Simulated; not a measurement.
# F5AuSn, r2SCAN: a self-consistent calculation at fixed positions

Program: an electronic-structure code (development build), plane waves with its own PAW datasets. The cell is a crystal's, with a point defect. It was generated, and needn't be a real material.

## Input

Lengths are in Å, energies in eV and positions fractional. Keys for the starting density, mixing and convergence are left out.

```yaml
crystal:
  lattice:
    - [5.17143, 0.001457, 0.07595]
    - [-2.511933, 4.610421, -0.048832]
    - [0.13937, -2.762642, 4.888709]
  atoms:
    - { symbol: F, position: [0.287208, 0.840132, 0.713707] }
    - { symbol: F, position: [0.583823, 0.433589, 0.697881] }
    - { symbol: F, position: [0.422668, 0.535813, 0.267325] }
    - { symbol: F, position: [0.862652, 0.115584, 0.720164] }
    - { symbol: F, position: [0.124675, 0.876503, 0.288206] }
    - { symbol: Au, position: [0.982211, 0.007764, 0.977827] }
    - { symbol: Sn, position: [0.527297, 0.042415, 0.518653] }
kpoints:
  mp_grid: { grid: [4, 5, 4], shift: [0.5, 0.0, 0.5] }
magnetization:
  spin_polarized: false
scf:
  occupations: { method: fermi_dirac, width: 0.1285 }
  lower_state_search: "off"
hamiltonian:
  pseudopotentials: { kind: paw }
  xc: r2scan
total_charge: -2
basis:
  ecutwfc: 500
```

## Result

- Free energy: -23234.7200 eV per cell, -3319.2457 eV per atom (its zero depends on the PAW datasets)
- Energy extrapolated to zero smearing: -23234.7132 eV per cell
- Valence electrons: 70
- k-points at the start of the run: 40
- Spin: not polarised

Electrons near each atom are the smooth valence density's integral over a sphere (radii in Å: F 0.96, Au 1.40, Sn 1.40). The spheres may overlap, only waves up to 11 Å⁻¹ are summed, and the values aren't ionic charges.

| Atom | Electrons |
|---|---|
| F 1 | 6.85 |
| F 2 | 6.97 |
| F 3 | 6.76 |
| F 4 | 6.90 |
| F 5 | 6.78 |
| Au 6 | 18.01 |
| Sn 7 | 13.75 |

Long-wave Fourier components of the smooth valence density, as its integral over the cell times exp(-iG·r), in electrons:

| h k l | d, Å | Re | Im |
|---|---|---|---|
| 0 0 1 | 4.879 | -2.25 | 9.05 |
| 1 0 0 | 4.423 | 0.75 | -2.00 |
| 0 1 -1 | 4.316 | -2.58 | -6.07 |
| 1 -1 0 | 4.264 | 6.91 | -1.43 |
| 0 1 0 | 4.008 | 24.5 | 1.03 |
| 1 -1 1 | 3.847 | 21.5 | -1.04 |
| 1 0 -1 | 3.727 | 32.4 | 1.09 |
| 1 0 1 | 2.958 | 12.1 | 0.22 |
| 1 -1 -1 | 2.812 | 19.4 | 9.53 |
| 0 1 -2 | 2.783 | 20.0 | -8.29 |
| 1 1 -1 | 2.653 | 7.40 | -5.77 |
| 1 -2 1 | 2.623 | 0.80 | 1.91 |
| 2 -1 0 | 2.582 | 6.64 | 7.01 |
| 0 1 1 | 2.541 | 8.84 | 6.16 |

This state isn't known to be the ground state.
